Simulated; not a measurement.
# Yb4F8, PBE: a self-consistent calculation at fixed positions

Program: an electronic-structure code (development build), plane waves with its own PAW datasets. The cell is a known structure type with other elements put in, then strained and with its atoms displaced. It was generated, and needn't be a real material.

## Input

Lengths are in Å, energies in eV and positions fractional. Keys for the starting density, mixing and convergence are left out.

```yaml
crystal:
  lattice:
    - [5.215196, -0.001758, -0.018107]
    - [-0.001916, 5.75168, 0.042638]
    - [-0.020748, 0.044828, 6.037439]
  atoms:
    - { symbol: Yb, position: [0.987603, 0.000702, 0.005148] }
    - { symbol: Yb, position: [0.508889, 0.011744, 0.50758] }
    - { symbol: Yb, position: [0.502839, 0.522412, 0.997538] }
    - { symbol: Yb, position: [0.989436, 0.505744, 0.513343] }
    - { symbol: F, position: [0.176134, 0.191162, 0.372809] }
    - { symbol: F, position: [0.280983, 0.804015, 0.86156] }
    - { symbol: F, position: [0.678738, 0.322359, 0.614658] }
    - { symbol: F, position: [0.821921, 0.685029, 0.120689] }
    - { symbol: F, position: [0.822341, 0.815058, 0.62045] }
    - { symbol: F, position: [0.679973, 0.211424, 0.119112] }
    - { symbol: F, position: [0.305473, 0.703537, 0.368415] }
    - { symbol: F, position: [0.21663, 0.299213, 0.869326] }
kpoints:
  mp_grid: { grid: [4, 3, 3], shift: [0.0, 0.0, 0.5] }
magnetization:
  spin_polarized: false
scf:
  occupations: { method: fermi_dirac }
  lower_state_search: "off"
hamiltonian:
  pseudopotentials: { kind: paw }
  xc: pbe
basis:
  ecutwfc: 420
```

## Result

- Free energy: -61665.1272 eV per cell, -5138.7606 eV per atom (its zero depends on the PAW datasets)
- Energy extrapolated to zero smearing: -61664.9671 eV per cell
- Valence electrons: 152
- k-points at the start of the run: 19
- Spin: not polarised

Electrons near each atom are the smooth valence density's integral over a sphere (radii in Å: Yb 1.40, F 0.96). The spheres may overlap, only waves up to 11 Å⁻¹ are summed, and the values aren't ionic charges.

| Atom | Electrons |
|---|---|
| Yb 1 | 22.35 |
| Yb 2 | 22.35 |
| Yb 3 | 22.43 |
| Yb 4 | 22.40 |
| F 5 | 6.74 |
| F 6 | 6.78 |
| F 7 | 6.80 |
| F 8 | 6.79 |
| F 9 | 6.78 |
| F 10 | 6.77 |
| F 11 | 6.74 |
| F 12 | 6.75 |

Long-wave Fourier components of the smooth valence density, as its integral over the cell times exp(-iG·r), in electrons:

| h k l | d, Å | Re | Im |
|---|---|---|---|
| 0 0 1 | 6.037 | -0.36 | 2.56 |
| 0 1 0 | 5.751 | -0.47 | 1.93 |
| 1 0 0 | 5.215 | 0.83 | 3.20 |
| 0 1 1 | 4.195 | -0.96 | 1.72 |
| 0 1 -1 | 4.133 | -0.21 | 3.97 |
| 1 0 -1 | 3.960 | -1.18 | -0.21 |
| 1 0 1 | 3.933 | 0.50 | -1.38 |
| 1 -1 0 | 3.864 | 0.65 | -2.93 |
| 1 1 0 | 3.862 | 1.83 | 1.61 |
| 1 -1 -1 | 3.277 | 64.0 | 5.05 |
| 1 1 1 | 3.260 | 62.6 | -4.09 |
| 1 1 -1 | 3.246 | 66.0 | 0.52 |
| 1 -1 1 | 3.233 | 65.6 | 2.79 |
| 0 0 2 | 3.018 | 66.2 | -4.90 |

This state isn't known to be the ground state.
